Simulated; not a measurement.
# In2LuSi2, a composed functional: a self-consistent calculation at fixed positions

Program: an electronic-structure code (development build), plane waves with its own PAW datasets. The cell is a known structure type with other elements put in, at an estimated volume, with no exact symmetry. It was generated, and needn't be a real material.

## Input

Lengths are in Å, energies in eV and positions fractional. Keys for the starting density, mixing and convergence are left out.

```yaml
crystal:
  lattice:
    - [4.45596941, 0.00807048, -0.03211431]
    - [-2.2209951, 3.87860557, -0.00837642]
    - [-0.05106726, -0.0448637, 7.04495834]
  atoms:
    - { symbol: In, position: [0.249686, 0.599724, 0.599259] }
    - { symbol: In, position: [0.645859, 0.317995, 0.395613] }
    - { symbol: Lu, position: [0.977426, 0.96811, 0.963922] }
    - { symbol: Si, position: [0.303636, 0.741363, 0.303836] }
    - { symbol: Si, position: [0.591831, 0.256714, 0.747342] }
kpoints:
  mp_grid: { grid: [5, 5, 3], shift: [0.5, 0.0, 0.5] }
magnetization:
  spin_polarized: false
scf:
  occupations: { method: gaussian, width: 0.0554 }
  lower_state_search: "off"
hamiltonian:
  pseudopotentials: { kind: paw }
  xc: { exchange: { rpbe: 0.54, slater: 0.46 }, correlation: lyp }
basis:
  ecutwfc: 420
```

## Result

- Free energy: -26831.9951 eV per cell, -5366.3990 eV per atom (its zero depends on the PAW datasets)
- Energy extrapolated to zero smearing: -26831.9928 eV per cell
- Valence electrons: 59
- k-points at the start of the run: 38
- Spin: not polarised

Electrons near each atom are the smooth valence density's integral over a sphere (radii in Å: In 1.40, Lu 1.40, Si 1.40). The spheres may overlap, only waves up to 11 Å⁻¹ are summed, and the values aren't ionic charges.

| Atom | Electrons |
|---|---|
| In 1 | 11.86 |
| In 2 | 11.80 |
| Lu 3 | 22.69 |
| Si 4 | 3.71 |
| Si 5 | 3.39 |

Long-wave Fourier components of the smooth valence density, as its integral over the cell times exp(-iG·r), in electrons:

| h k l | d, Å | Re | Im |
|---|---|---|---|
| 0 0 1 | 7.044 | 2.66 | 5.05 |
| 0 1 0 | 3.882 | 7.64 | 0.94 |
| 1 0 0 | 3.870 | 11.4 | 0.06 |
| 1 -1 0 | 3.859 | 6.92 | -2.78 |
| 0 0 2 | 3.522 | 18.7 | 9.36 |
| 1 0 -1 | 3.419 | 15.7 | -1.91 |
| 0 1 -1 | 3.418 | 31.1 | 2.86 |
| 1 -1 -1 | 3.393 | 31.7 | -5.09 |
| 0 1 1 | 3.382 | 20.2 | 7.33 |
| 1 -1 1 | 3.375 | 18.9 | 3.32 |
| 1 0 1 | 3.365 | 27.8 | 10.8 |
| 1 0 -2 | 2.630 | 25.6 | -1.41 |
| 0 1 -2 | 2.625 | 3.77 | -6.55 |
| 1 -1 -2 | 2.609 | 1.91 | -7.40 |

This state isn't known to be the ground state.
